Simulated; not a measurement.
# Ge6Yb10, r2SCAN: a self-consistent calculation at fixed positions

Program: an electronic-structure code (development build), plane waves with its own PAW datasets. The cell is strained, with displaced atoms. It was generated, and needn't be a real material.

## Input

Lengths are in Å, energies in eV and positions fractional. Keys for the starting density, mixing and convergence are left out.

```yaml
crystal:
  lattice:
    - [4.160124, 7.382109, -0.075939]
    - [-3.949804, 7.260681, 0.037088]
    - [-0.086977, -0.017261, 6.803275]
  atoms:
    - { symbol: Ge, position: [0.59587, 0.392544, 0.256948] }
    - { symbol: Ge, position: [0.618563, 0.994418, 0.748621] }
    - { symbol: Ge, position: [0.995596, 0.604672, 0.251726] }
    - { symbol: Ge, position: [0.396374, 0.604532, 0.747164] }
    - { symbol: Ge, position: [0.387727, 0.001536, 0.237631] }
    - { symbol: Ge, position: [0.007762, 0.389248, 0.754359] }
    - { symbol: Yb, position: [0.344094, 0.327508, 0.988597] }
    - { symbol: Yb, position: [0.659347, 0.662459, 0.499299] }
    - { symbol: Yb, position: [0.66739, 0.657273, 0.987053] }
    - { symbol: Yb, position: [0.329139, 0.334891, 0.507169] }
    - { symbol: Yb, position: [0.23653, 0.757037, 0.244789] }
    - { symbol: Yb, position: [0.261163, 0.999591, 0.753753] }
    - { symbol: Yb, position: [0.988731, 0.249765, 0.257516] }
    - { symbol: Yb, position: [0.751165, 0.246294, 0.744649] }
    - { symbol: Yb, position: [0.752266, 0.999506, 0.253602] }
    - { symbol: Yb, position: [0.989273, 0.747081, 0.7329] }
kpoints:
  mp_grid: { grid: [3, 3, 3], shift: [0.0, 0.0, 0.5] }
magnetization:
  spin_polarized: false
scf:
  occupations: { method: fermi_dirac }
  lower_state_search: standard
hamiltonian:
  pseudopotentials: { kind: paw }
  xc: r2scan
basis:
  ecutwfc: 500
```

## Result

- Free energy: -163887.6076 eV per cell, -10242.9755 eV per atom (its zero depends on the PAW datasets)
- Energy extrapolated to zero smearing: -163886.9464 eV per cell
- Valence electrons: 324
- k-points at the start of the run: 14
- Spin: not polarised

Electrons near each atom are the smooth valence density's integral over a sphere (radii in Å: Ge 1.40, Yb 1.40). The spheres may overlap, only waves up to 11 Å⁻¹ are summed, and the values aren't ionic charges.

| Atom | Electrons |
|---|---|
| Ge 1 | 13.10 |
| Ge 2 | 13.14 |
| Ge 3 | 13.06 |
| Ge 4 | 13.09 |
| Ge 5 | 13.04 |
| Ge 6 | 13.11 |
| Yb 7 | 22.06 |
| Yb 8 | 22.06 |
| Yb 9 | 22.06 |
| Yb 10 | 22.06 |
| Yb 11 | 21.99 |
| Yb 12 | 22.03 |
| Yb 13 | 21.99 |
| Yb 14 | 21.99 |
| Yb 15 | 22.03 |
| Yb 16 | 22.05 |

Long-wave Fourier components of the smooth valence density, as its integral over the cell times exp(-iG·r), in electrons:

| h k l | d, Å | Re | Im |
|---|---|---|---|
| 1 1 0 | 7.319 | -13.7 | 0.94 |
| 1 0 0 | 7.180 | -15.5 | 2.81 |
| 0 1 0 | 7.005 | -14.7 | -1.40 |
| 0 0 1 | 6.801 | -3.18 | 4.18 |
| 1 0 -1 | 5.003 | -3.51 | 2.91 |
| 1 1 -1 | 4.994 | -0.71 | 3.97 |
| 1 1 1 | 4.971 | -1.17 | -8.90 |
| 0 1 1 | 4.931 | 2.19 | -3.49 |
| 1 0 1 | 4.875 | -3.82 | -6.65 |
| 0 1 -1 | 4.830 | 1.10 | 1.83 |
| 2 1 0 | 4.235 | 5.64 | 4.29 |
| 1 2 0 | 4.127 | 8.58 | 0.28 |
| 1 -1 0 | 4.053 | 9.09 | -2.82 |
| 2 2 0 | 3.659 | -45.3 | -1.59 |

This state isn't known to be the ground state.
